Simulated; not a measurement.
# Mn8, PBE: a self-consistent calculation at fixed positions

Program: an electronic-structure code (development build), plane waves with its own PAW datasets. The cell is strained, with displaced atoms. It was generated, and needn't be a real material.

## Input

Lengths are in Å, energies in eV and positions fractional. Keys for the starting density, mixing and convergence are left out.

```yaml
crystal:
  lattice:
    - [-1.542319, 1.5242, 4.568413]
    - [3.110113, -3.080393, 3.064765]
    - [4.632359, 1.520124, -1.519644]
  atoms:
    - { symbol: Mn, position: [0.974466, 0.010093, 0.949718] }
    - { symbol: Mn, position: [0.962709, 0.529321, 0.001353] }
    - { symbol: Mn, position: [0.518889, 0.473423, 0.523519] }
    - { symbol: Mn, position: [0.513607, 0.258334, 0.998633] }
    - { symbol: Mn, position: [0.487986, 0.997399, 0.47836] }
    - { symbol: Mn, position: [0.501515, 0.746516, 0.979495] }
    - { symbol: Mn, position: [0.995642, 0.761078, 0.511659] }
    - { symbol: Mn, position: [0.000841, 0.262137, 0.4837] }
kpoints:
  mp_grid: { grid: [4, 4, 4], shift: [0.5, 0.5, 0.5] }
magnetization:
  spin_polarized: false
scf:
  occupations: { method: fermi_dirac }
  lower_state_search: "off"
hamiltonian:
  pseudopotentials: { kind: paw }
  xc: pbe
basis:
  ecutwfc: 420
```

## Result

- Free energy: -31184.8421 eV per cell, -3898.1053 eV per atom (its zero depends on the PAW datasets)
- Energy extrapolated to zero smearing: -31184.4742 eV per cell
- Valence electrons: 120
- k-points at the start of the run: 32
- Spin: not polarised

Electrons near each atom are the smooth valence density's integral over a sphere (radii in Å: Mn 1.40). The spheres may overlap, only waves up to 11 Å⁻¹ are summed, and the values aren't ionic charges.

| Atom | Electrons |
|---|---|
| Mn 1 | 14.40 |
| Mn 2 | 14.49 |
| Mn 3 | 14.41 |
| Mn 4 | 14.41 |
| Mn 5 | 14.41 |
| Mn 6 | 14.45 |
| Mn 7 | 14.36 |
| Mn 8 | 14.45 |

Long-wave Fourier components of the smooth valence density, as its integral over the cell times exp(-iG·r), in electrons:

| h k l | d, Å | Re | Im |
|---|---|---|---|
| 0 1 0 | 5.029 | -0.68 | -0.36 |
| 0 0 1 | 4.339 | -0.38 | 5.27 |
| 1 0 -1 | 4.335 | -0.22 | 3.65 |
| 1 0 0 | 4.311 | -0.33 | 6.87 |
| 0 1 1 | 3.913 | -4.36 | 3.69 |
| 1 1 0 | 3.869 | 1.34 | -0.03 |
| 1 -1 -1 | 3.298 | 0.10 | -5.21 |
| 1 1 -1 | 3.269 | 2.63 | -5.88 |
| 1 -1 0 | 2.888 | 0.47 | -5.33 |
| 0 1 -1 | 2.887 | 1.30 | 2.19 |
| 1 1 1 | 2.614 | 0.27 | 6.55 |
| 0 2 1 | 2.527 | -0.57 | -8.03 |
| 0 2 0 | 2.514 | -0.97 | 2.06 |
| 1 0 -2 | 2.509 | -0.94 | 1.35 |

This state isn't known to be the ground state.
